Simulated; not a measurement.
# BaGeAg2Se4, revPBE: a self-consistent calculation at fixed positions

Program: an electronic-structure code (development build), plane waves with its own PAW datasets. The cell is a known structure type with other elements put in, at an estimated volume. It was generated, and needn't be a real material.

## Input

Lengths are in Å, energies in eV and positions fractional. Keys for the starting density, mixing and convergence are left out.

```yaml
crystal:
  lattice:
    - [-3.622607, 4.125818, 3.483843]
    - [3.622607, -4.125818, 3.483843]
    - [3.622607, 4.125818, -3.483843]
  atoms:
    - { symbol: Ba, position: [0.0, 0.0, 0.0] }
    - { symbol: Ge, position: [0.5, 0.0, 0.5] }
    - { symbol: Ag, position: [0.2041, 0.5, 0.7041] }
    - { symbol: Ag, position: [0.7959, 0.5, 0.2959] }
    - { symbol: Se, position: [0.5335, 0.3959, 0.5262] }
    - { symbol: Se, position: [0.8697, 0.0073, 0.4738] }
    - { symbol: Se, position: [0.4665, 0.9927, 0.8624] }
    - { symbol: Se, position: [0.1303, 0.6041, 0.1376] }
kpoints:
  mp_grid: { grid: [4, 4, 4], shift: [0.0, 0.0, 0.0] }
magnetization:
  spin_polarized: false
scf:
  occupations: { method: fermi_dirac }
  lower_state_search: "off"
hamiltonian:
  pseudopotentials: { kind: paw }
  xc: revpbe
basis:
  ecutwfc: 420
```

## Result

- Free energy: -47347.0558 eV per cell, -5918.3820 eV per atom (its zero depends on the PAW datasets)
- Energy extrapolated to zero smearing: -47347.0506 eV per cell
- Valence electrons: 126
- k-points at the start of the run: 18
- Spin: not polarised

Electrons near each atom are the smooth valence density's integral over a sphere (radii in Å: Ba 1.40, Ge 1.40, Ag 1.40, Se 1.40). The spheres may overlap, only waves up to 11 Å⁻¹ are summed, and the values aren't ionic charges.

| Atom | Electrons |
|---|---|
| Ba 1 | 7.31 |
| Ge 2 | 12.99 |
| Ag 3 | 18.07 |
| Ag 4 | 18.07 |
| Se 5 | 15.10 |
| Se 6 | 15.10 |
| Se 7 | 15.10 |
| Se 8 | 15.10 |

Long-wave Fourier components of the smooth valence density, as its integral over the cell times exp(-iG·r), in electrons:

| h k l | d, Å | Re | Im |
|---|---|---|---|
| 0 0 1 | 5.444 | -24.2 | 0.00 |
| 1 -1 0 | 5.444 | -24.2 | 0.00 |
| 0 1 -1 | 5.324 | -4.17 | 0.00 |
| 1 0 0 | 5.324 | -4.17 | 0.00 |
| 0 1 0 | 5.022 | -8.51 | 0.00 |
| 1 0 -1 | 5.022 | -8.51 | 0.00 |
| 1 -1 1 | 4.126 | -35.3 | 0.00 |
| 1 -1 -1 | 3.623 | 6.35 | 0.00 |
| 1 1 -1 | 3.484 | 3.40 | 0.00 |
| 0 1 -2 | 3.188 | 33.3 | -34.8 |
| 1 0 1 | 3.188 | 33.3 | -34.8 |
| 1 -2 1 | 3.188 | 33.3 | -34.8 |
| 2 -1 0 | 3.188 | 33.3 | 34.8 |
| 0 1 1 | 2.995 | 5.94 | 23.4 |

This state isn't known to be the ground state.
